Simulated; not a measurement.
# N, a composed functional: a self-consistent calculation at fixed positions

Program: an electronic-structure code (development build), plane waves with its own PAW datasets. The system is an isolated atom, molecule or cluster in a periodic box.

## Input

Lengths are in Å, energies in eV and positions fractional. Keys for the starting density, mixing and convergence are left out.

```yaml
crystal:
  lattice:
    - [8.466042, 0.0, 0.0]
    - [0.0, 9.607645, 0.0]
    - [0.0, 0.0, 9.673338]
  atoms:
    - { symbol: "N", position: [0.965961, 0.248466, 0.945438] }
kpoints:
  mp_grid: { grid: [1, 1, 1], shift: [0.0, 0.0, 0.0] }
magnetization:
  spin_polarized: false
scf:
  occupations: { method: fermi_dirac, width: 0.0164 }
  lower_state_search: "off"
hamiltonian:
  pseudopotentials: { kind: paw }
  xc:
    exchange: { pbe: { weight: 1.0, kappa: 0.907, mu: 0.2058 } }
    correlation: lda
basis:
  ecutwfc: 420
```

## Result

- Free energy: -382.1997 eV per cell, -382.1997 eV per atom (its zero depends on the PAW datasets)
- Energy extrapolated to zero smearing: -382.1656 eV per cell
- Valence electrons: 5
- k-points at the start of the run: 1
- Spin: not polarised

Electrons near each atom are the smooth valence density's integral over a sphere (radii in Å: N 1.02). The spheres may overlap, only waves up to 11 Å⁻¹ are summed, and the values aren't ionic charges.

| Atom | Electrons |
|---|---|
| N 1 | 3.99 |

Long-wave Fourier components of the smooth valence density, as its integral over the cell times exp(-iG·r), in electrons:

| h k l | d, Å | Re | Im |
|---|---|---|---|
| 0 0 1 | 9.673 | 4.48 | 1.60 |
| 0 1 0 | 9.608 | 0.05 | -4.75 |
| 1 0 0 | 8.466 | 4.58 | 0.99 |
| 0 1 1 | 6.817 | 1.56 | -4.25 |
| 0 1 -1 | 6.817 | -1.48 | -4.28 |
| 1 0 1 | 6.371 | 3.79 | 2.36 |
| 1 0 -1 | 6.371 | 4.42 | -0.57 |
| 1 1 0 | 6.352 | 0.99 | -4.35 |
| 1 -1 0 | 6.352 | -0.90 | 4.36 |
| 1 1 1 | 5.309 | 2.28 | -3.59 |
| 1 1 -1 | 5.309 | -0.51 | -4.22 |
| 1 -1 1 | 5.309 | -2.21 | 3.63 |
| 1 -1 -1 | 5.309 | 0.59 | 4.21 |
| 0 0 2 | 4.837 | 3.19 | 2.61 |

This state isn't known to be the ground state.
